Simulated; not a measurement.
# Cu2Ag2Se2, r2SCAN: a self-consistent calculation at fixed positions

Program: an electronic-structure code (development build), plane waves with its own PAW datasets. The cell is a known structure type with other elements put in, at an estimated volume. It was generated, and needn't be a real material.

## Input

Lengths are in Å, energies in eV and positions fractional. Keys for the starting density, mixing and convergence are left out.

```yaml
crystal:
  lattice:
    - [2.120783, 3.457309, 0.0]
    - [2.120783, -3.457309, 0.0]
    - [0.0, 0.0, -8.325339]
  atoms:
    - { symbol: Cu, position: [0.4328, 0.5672, 0.7514] }
    - { symbol: Cu, position: [0.5672, 0.4328, 0.2514] }
    - { symbol: Ag, position: [0.995, 0.005, 0.5] }
    - { symbol: Ag, position: [0.005, 0.995, 0.0] }
    - { symbol: Se, position: [0.7859, 0.2141, 0.7516] }
    - { symbol: Se, position: [0.2141, 0.7859, 0.2516] }
kpoints:
  mp_grid: { grid: [5, 5, 2], shift: [0.0, 0.0, 0.0] }
magnetization:
  spin_polarized: false
scf:
  occupations: { method: fermi_dirac }
  lower_state_search: "off"
hamiltonian:
  pseudopotentials: { kind: paw }
  xc: r2scan
basis:
  ecutwfc: 500
```

## Result

- Free energy: -39427.1781 eV per cell, -6571.1963 eV per atom (its zero depends on the PAW datasets)
- Energy extrapolated to zero smearing: -39427.1773 eV per cell
- Valence electrons: 108
- k-points at the start of the run: 18
- Spin: not polarised

Electrons near each atom are the smooth valence density's integral over a sphere (radii in Å: Cu 1.40, Ag 1.40, Se 1.40). The spheres may overlap, only waves up to 11 Å⁻¹ are summed, and the values aren't ionic charges.

| Atom | Electrons |
|---|---|
| Cu 1 | 18.60 |
| Cu 2 | 18.60 |
| Ag 3 | 18.00 |
| Ag 4 | 18.00 |
| Se 5 | 15.22 |
| Se 6 | 15.22 |

Long-wave Fourier components of the smooth valence density, as the integral over the cell of the density times exp(-iG·r), in electrons:

| h k l | d, Å | Re | Im |
|---|---|---|---|
| 0 0 2 | 4.163 | -28.2 | 1.09 |
| 0 1 0 | 3.615 | 5.18 | 0.00 |
| 1 0 0 | 3.615 | 5.18 | 0.00 |
| 1 -1 0 | 3.457 | 26.8 | 0.00 |
| 0 1 1 | 3.316 | 10.1 | 0.73 |
| 0 1 -1 | 3.316 | -10.1 | 0.73 |
| 1 0 1 | 3.316 | -10.1 | -0.73 |
| 1 0 -1 | 3.316 | 10.1 | -0.73 |
| 1 -1 1 | 3.193 | -32.3 | -1.36 |
| 1 -1 -1 | 3.193 | 32.3 | -1.36 |
| 0 1 2 | 2.730 | 44.4 | -0.36 |
| 0 1 -2 | 2.730 | 44.4 | 0.36 |
| 1 0 2 | 2.730 | 44.4 | -0.36 |
| 1 0 -2 | 2.730 | 44.4 | 0.36 |

This state isn't known to be the ground state.
